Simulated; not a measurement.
# Nb2Br8, a composed functional: a self-consistent calculation at fixed positions

Program: an electronic-structure code (development build), plane waves with its own PAW datasets. The cell is strained, with displaced atoms. It was generated, and needn't be a real material.

## Input

Lengths are in Å, energies in eV and positions fractional. Keys for the starting density, mixing and convergence are left out.

```yaml
crystal:
  lattice:
    - [0.002293, 7.241664, 0.034779]
    - [4.102563, -3.596863, 4.475586]
    - [4.807996, 3.599613, -4.778661]
  atoms:
    - { symbol: Nb, position: [0.210331, 0.988228, 0.996721] }
    - { symbol: Nb, position: [0.778925, 0.999658, 0.005632] }
    - { symbol: Br, position: [0.215774, 0.261004, 0.823131] }
    - { symbol: Br, position: [0.786127, 0.74745, 0.17925] }
    - { symbol: Br, position: [0.275949, 0.743914, 0.701511] }
    - { symbol: Br, position: [0.25314, 0.257866, 0.296151] }
    - { symbol: Br, position: [0.712801, 0.247353, 0.299211] }
    - { symbol: Br, position: [0.754191, 0.741159, 0.69286] }
    - { symbol: Br, position: [0.699284, 0.225005, 0.826445] }
    - { symbol: Br, position: [0.294042, 0.774441, 0.177039] }
kpoints:
  mp_grid: { grid: [2, 2, 2], shift: [0, 0, 0] }
magnetization:
  spin_polarized: false
scf:
  occupations: { method: fermi_dirac }
hamiltonian:
  pseudopotentials: { kind: paw }
  xc:
    exchange: pbe
    correlation: pbe
    exx: [{ coeff: 0.199, omega: 1.077 }, { coeff: 0.056 }]
basis:
  ecutwfc: 420
```

## Result

The hybrid ran on the mesh above. Its free energy and density were then corrected to a 3×3×3 mesh, by adding the change that a PBE run showed between the two meshes.

- Free energy: -31391.1029 eV per cell, -3139.1103 eV per atom (its zero depends on the PAW datasets)
- Valence electrons: 82
- k-points at the start of the run: 8
- Spin: not polarised

Electrons near each atom are the smooth valence density's integral over a sphere (radii in Å: Nb 1.40, Br 1.40). The spheres may overlap, only waves up to 11 Å⁻¹ are summed, and the values aren't ionic charges.

| Atom | Electrons |
|---|---|
| Nb 1 | 11.16 |
| Nb 2 | 11.13 |
| Br 3 | 6.11 |
| Br 4 | 6.17 |
| Br 5 | 6.09 |
| Br 6 | 6.06 |
| Br 7 | 6.09 |
| Br 8 | 6.05 |
| Br 9 | 6.07 |
| Br 10 | 6.08 |

Long-wave Fourier components of the smooth valence density, as its integral over the cell times exp(-iG·r), in electrons:

| h k l | d, Å | Re | Im |
|---|---|---|---|
| 0 0 1 | 6.784 | 25.2 | -0.35 |
| 0 1 0 | 6.079 | 21.9 | 0.78 |
| 1 0 0 | 5.731 | 1.57 | -0.01 |
| 1 -1 1 | 5.677 | 1.00 | -0.07 |
| 1 0 1 | 5.612 | 5.05 | 0.11 |
| 1 -1 0 | 5.603 | 3.56 | -0.38 |
| 0 1 -1 | 4.630 | 20.7 | 0.89 |
| 0 1 1 | 4.431 | 17.4 | -0.35 |
| 1 0 -1 | 3.712 | 3.24 | -0.39 |
| 1 -1 2 | 3.685 | 3.77 | -0.39 |
| 1 -1 -1 | 3.624 | 3.87 | 0.21 |
| 2 -1 1 | 3.621 | -14.0 | -0.24 |
| 1 0 2 | 3.615 | 6.08 | 0.10 |
| 1 1 0 | 3.468 | 3.18 | 1.23 |

This state isn't known to be the ground state.
